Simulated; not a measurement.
# Sb2NiCu, a composed functional: a self-consistent calculation at fixed positions

Program: an electronic-structure code (development build), plane waves with its own PAW datasets. The cell is a crystal's, with a point defect. It was generated, and needn't be a real material.

## Input

Lengths are in Å, energies in eV and positions fractional. Keys for the starting density, mixing and convergence are left out.

```yaml
crystal:
  lattice:
    - [3.86886, -0.071556, 0.040983]
    - [-1.996399, 3.493782, -0.062624]
    - [0.051982, -0.061707, 5.114955]
  atoms:
    - { symbol: Sb, position: [0.141792, 0.118491, 0.042201] }
    - { symbol: Ni, position: [0.922957, 0.005194, 0.497782], spin: 2.0 }
    - { symbol: Cu, position: [0.321072, 0.642076, 0.286785], spin: 1.0 }
    - { symbol: Sb, position: [0.700286, 0.315576, 0.684522] }
kpoints:
  mp_grid: { grid: [3, 3, 2], shift: [0, 0, 0] }
magnetization:
  spin_polarized: true
scf:
  occupations: { method: fermi_dirac }
hamiltonian:
  pseudopotentials: { kind: paw }
  xc:
    exchange: hjs_pbesol
    correlation: pbesol
    exx: { coeff: 0.244, omega: 0.261 }
basis:
  ecutwfc: 420
```

## Result

The hybrid ran on the mesh above. Its free energy and density were then corrected to a 5×5×4 mesh, by adding the change that a PBEsol run showed between the two meshes.

- Free energy: -25273.0282 eV per cell, -6318.2570 eV per atom (its zero depends on the PAW datasets)
- Valence electrons: 67
- k-points at the start of the run: 10
- Spin: collinear, with every site's spin moment under 0.01 μB

Electrons near each atom are the smooth valence density's integral over a sphere (radii in Å: Sb 1.40, Ni 1.38, Cu 1.40). The spheres may overlap, only waves up to 11 Å⁻¹ are summed, and the values aren't ionic charges.

| Atom | Electrons |
|---|---|
| Sb 1 | 13.47 |
| Ni 2 | 18.43 |
| Cu 3 | 18.96 |
| Sb 4 | 13.59 |

Long-wave Fourier components of the smooth valence density, as the integral over the cell of the density times exp(-iG·r), in electrons:

| h k l | d, Å | Re | Im |
|---|---|---|---|
| 0 0 1 | 5.113 | -13.3 | -9.02 |
| 0 1 0 | 3.455 | 8.12 | -4.16 |
| 1 -1 0 | 3.427 | 8.33 | 13.3 |
| 1 0 0 | 3.324 | 9.16 | -5.40 |
| 0 1 -1 | 2.895 | -20.5 | -8.38 |
| 1 -1 1 | 2.887 | 18.1 | -10.9 |
| 0 1 1 | 2.832 | 12.3 | -0.66 |
| 1 -1 -1 | 2.809 | -16.9 | -6.39 |
| 1 0 1 | 2.794 | -25.5 | -10.7 |
| 1 0 -1 | 2.779 | 17.0 | -14.7 |
| 0 0 2 | 2.557 | 1.91 | -3.20 |
| 0 1 -2 | 2.079 | 33.3 | -4.89 |
| 1 -1 2 | 2.079 | 14.0 | -3.77 |
| 0 1 2 | 2.032 | 12.6 | -11.5 |

This state isn't known to be the ground state.
